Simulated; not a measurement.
# Si2Cu2Sr, PBE with spin-orbit coupling: a self-consistent calculation at fixed positions

Program: an electronic-structure code (development build), plane waves with its own PAW datasets. The cell is a known structure type with other elements put in, then strained and with its atoms displaced. It was generated, and needn't be a real material.

## Input

Lengths are in Å, energies in eV and positions fractional. Keys for the starting density, mixing and convergence are left out.

```yaml
crystal:
  lattice:
    - [-0.022698, 4.215087, -0.018002]
    - [4.29495, -0.022698, 0.036819]
    - [2.09124, 2.118141, -5.085233]
  atoms:
    - { symbol: Si, position: [0.380196, 0.342311, 0.251237] }
    - { symbol: Si, position: [0.614121, 0.639006, 0.768796] }
    - { symbol: Cu, position: [0.724769, 0.197481, 0.494008], spin: 1, spin_axis: [0.35491, 0.35948, -0.86303] }
    - { symbol: Cu, position: [0.219015, 0.784444, 0.538124], spin: 1, spin_axis: [0.35491, 0.35948, -0.86303] }
    - { symbol: Sr, position: [0.00682, 0.997184, 0.999708] }
kpoints:
  mp_grid: { grid: [5, 5, 4], shift: [0.5, 0.5, 0.5] }
magnetization:
  noncollinear: true
  spin_orbit: true
scf:
  occupations: { method: gaussian, width: 0.0204 }
hamiltonian:
  pseudopotentials: { kind: paw_fr }
  xc: pbe
basis:
  ecutwfc: 420
```

## Result

- Free energy: -18068.8582 eV per cell, -3613.7716 eV per atom (its zero depends on the PAW datasets)
- Energy extrapolated to zero smearing: -18068.8580 eV per cell
- Valence electrons: 56
- k-points at the start of the run: 100
- Spin: spinor wavefunctions, with every site's spin moment under 0.01 μB

Electrons near each atom are the smooth valence density's integral over a sphere (radii in Å: Si 1.40, Cu 1.40, Sr 1.40). The spheres may overlap, only waves up to 11 Å⁻¹ are summed, and the values aren't ionic charges.

| Atom | Electrons |
|---|---|
| Si 1 | 3.37 |
| Si 2 | 3.40 |
| Cu 3 | 18.69 |
| Cu 4 | 18.69 |
| Sr 5 | 8.10 |

Long-wave Fourier components of the smooth valence density, as its integral over the cell times exp(-iG·r), in electrons:

| h k l | d, Å | Re | Im |
|---|---|---|---|
| 0 0 1 | 5.094 | -26.2 | 3.43 |
| 0 1 0 | 3.982 | 12.5 | 0.47 |
| 0 1 1 | 3.933 | -10.0 | 0.70 |
| 1 0 1 | 3.906 | 7.20 | 0.17 |
| 1 0 0 | 3.883 | 3.78 | -0.21 |
| 1 -1 0 | 3.024 | -21.0 | -3.74 |
| 1 1 1 | 2.992 | -19.9 | -3.64 |
| 0 1 -1 | 2.686 | 1.46 | -0.38 |
| 1 0 2 | 2.655 | -2.20 | -0.09 |
| 0 1 2 | 2.642 | 18.7 | -2.04 |
| 1 0 -1 | 2.634 | 0.60 | -1.29 |
| 1 -1 1 | 2.621 | 30.5 | 0.32 |
| 1 1 0 | 2.587 | 29.0 | 5.94 |
| 1 -1 -1 | 2.580 | 28.0 | 5.15 |

This state isn't known to be the ground state.
